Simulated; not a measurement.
# Fe4Si4, r2SCAN: a self-consistent calculation at fixed positions

Program: an electronic-structure code (development build), plane waves with its own PAW datasets. The cell is a crystal's, with a point defect. It was generated, and needn't be a real material.

## Input

Lengths are in Å, energies in eV and positions fractional. Keys for the starting density, mixing and convergence are left out.

```yaml
crystal:
  lattice:
    - [4.629284, 0.019218, 0.052521]
    - [0.019218, 4.692975, 0.103947]
    - [0.052521, 0.103947, 4.622355]
  atoms:
    - { symbol: Fe, position: [0.798984, 0.81663, 0.810318] }
    - { symbol: Si, position: [0.676664, 0.109838, 0.338778] }
    - { symbol: Si, position: [0.364991, 0.696883, 0.162309] }
    - { symbol: Si, position: [0.161954, 0.340141, 0.680672] }
    - { symbol: Fe, position: [0.209949, 0.153187, 0.130522] }
    - { symbol: Fe, position: [0.375742, 0.877942, 0.633015] }
    - { symbol: Fe, position: [0.645367, 0.373722, 0.847216] }
    - { symbol: Si, position: [0.844452, 0.647881, 0.337482] }
kpoints:
  mp_grid: { grid: [4, 4, 4], shift: [0.5, 0.5, 0.0] }
magnetization:
  spin_polarized: false
scf:
  occupations: { method: fermi_dirac }
  lower_state_search: "off"
hamiltonian:
  pseudopotentials: { kind: paw }
  xc: r2scan
basis:
  ecutwfc: 500
```

## Result

- Free energy: -20495.7337 eV per cell, -2561.9667 eV per atom (its zero depends on the PAW datasets)
- Energy extrapolated to zero smearing: -20495.5555 eV per cell
- Valence electrons: 80
- k-points at the start of the run: 32
- Spin: not polarised

Electrons near each atom are the smooth valence density's integral over a sphere (radii in Å: Fe 1.40, Si 1.40). The spheres may overlap, only waves up to 11 Å⁻¹ are summed, and the values aren't ionic charges.

| Atom | Electrons |
|---|---|
| Fe 1 | 16.18 |
| Si 2 | 3.83 |
| Si 3 | 3.82 |
| Si 4 | 3.62 |
| Fe 5 | 16.10 |
| Fe 6 | 16.32 |
| Fe 7 | 16.08 |
| Si 8 | 3.72 |

Long-wave Fourier components of the smooth valence density, as its integral over the cell times exp(-iG·r), in electrons:

| h k l | d, Å | Re | Im |
|---|---|---|---|
| 0 1 0 | 4.689 | 12.2 | 1.62 |
| 1 0 0 | 4.628 | -10.7 | 1.22 |
| 0 0 1 | 4.618 | 10.9 | 20.4 |
| 0 1 1 | 3.366 | -18.7 | -13.9 |
| 1 1 0 | 3.307 | -6.46 | -14.0 |
| 1 0 1 | 3.306 | -14.6 | -3.79 |
| 1 -1 0 | 3.282 | 8.78 | -13.4 |
| 1 0 -1 | 3.233 | 22.6 | 16.0 |
| 0 1 -1 | 3.220 | 10.0 | -10.7 |
| 1 1 1 | 2.751 | -3.70 | 8.45 |
| 1 -1 -1 | 2.695 | 12.5 | -2.30 |
| 1 -1 1 | 2.656 | 21.5 | -13.4 |
| 1 1 -1 | 2.630 | 2.58 | -2.40 |
| 0 2 0 | 2.345 | -10.1 | 16.9 |

This state isn't known to be the ground state.
